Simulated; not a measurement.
# Bi2Mo2O8, PBE: a self-consistent calculation at fixed positions

Program: an electronic-structure code (development build), plane waves with its own PAW datasets. The cell is a known structure type with other elements put in, at an estimated volume. It was generated, and needn't be a real material.

## Input

Lengths are in Å, energies in eV and positions fractional. Keys for the starting density, mixing and convergence are left out.

```yaml
crystal:
  lattice:
    - [3.862495, 0.0, 0.0]
    - [1.931248, -7.412118, 0.0]
    - [0.0, 0.0, -5.545728]
  atoms:
    - { symbol: Bi, position: [0.3183, 0.3634, 0.75] }
    - { symbol: Bi, position: [0.6817, 0.6366, 0.25] }
    - { symbol: Mo, position: [0.0819, 0.8362, 0.75] }
    - { symbol: Mo, position: [0.9181, 0.1638, 0.25] }
    - { symbol: O, position: [0.0, 0.0, 0.0] }
    - { symbol: O, position: [0.0, 0.0, 0.5] }
    - { symbol: O, position: [0.6105, 0.779, 0.75] }
    - { symbol: O, position: [0.3895, 0.221, 0.25] }
    - { symbol: O, position: [0.1763, 0.6474, 0.513] }
    - { symbol: O, position: [0.8237, 0.3526, 0.013] }
    - { symbol: O, position: [0.8237, 0.3526, 0.487] }
    - { symbol: O, position: [0.1763, 0.6474, 0.987] }
kpoints:
  mp_grid: { grid: [5, 3, 3], shift: [0.5, 0.0, 0.0] }
magnetization:
  spin_polarized: false
scf:
  occupations: { method: fermi_dirac }
  lower_state_search: "off"
hamiltonian:
  pseudopotentials: { kind: paw }
  xc: pbe
basis:
  ecutwfc: 420
```

## Result

- Free energy: -39243.2672 eV per cell, -3270.2723 eV per atom (its zero depends on the PAW datasets)
- Energy extrapolated to zero smearing: -39243.1984 eV per cell
- Valence electrons: 106
- k-points at the start of the run: 16
- Spin: not polarised

Electrons near each atom are the smooth valence density's integral over a sphere (radii in Å: Bi 1.40, Mo 1.40, O 0.95). The spheres may overlap, only waves up to 11 Å⁻¹ are summed, and the values aren't ionic charges.

| Atom | Electrons |
|---|---|
| Bi 1 | 12.51 |
| Bi 2 | 12.51 |
| Mo 3 | 13.93 |
| Mo 4 | 13.93 |
| O 5 | 5.84 |
| O 6 | 5.84 |
| O 7 | 5.72 |
| O 8 | 5.72 |
| O 9 | 5.73 |
| O 10 | 5.73 |
| O 11 | 5.73 |
| O 12 | 5.73 |

Long-wave Fourier components of the smooth valence density, as its integral over the cell times exp(-iG·r), in electrons:

| h k l | d, Å | Re | Im |
|---|---|---|---|
| 0 1 0 | 7.412 | -4.68 | 0.00 |
| 0 1 1 | 4.440 | -13.2 | 0.00 |
| 0 1 -1 | 4.440 | 13.2 | 0.00 |
| 1 0 0 | 3.738 | 19.2 | 0.00 |
| 1 1 0 | 3.738 | 19.2 | 0.00 |
| 0 2 0 | 3.706 | -16.2 | 0.00 |
| 1 0 1 | 3.099 | 17.8 | 0.00 |
| 1 0 -1 | 3.099 | -17.8 | 0.00 |
| 1 1 1 | 3.099 | -17.8 | 0.00 |
| 1 1 -1 | 3.099 | 17.8 | 0.00 |
| 0 2 1 | 3.081 | -31.5 | 0.00 |
| 0 2 -1 | 3.081 | 31.5 | 0.00 |
| 1 2 0 | 3.043 | 11.2 | 0.00 |
| 1 -1 0 | 3.043 | 11.2 | 0.00 |

This state isn't known to be the ground state.
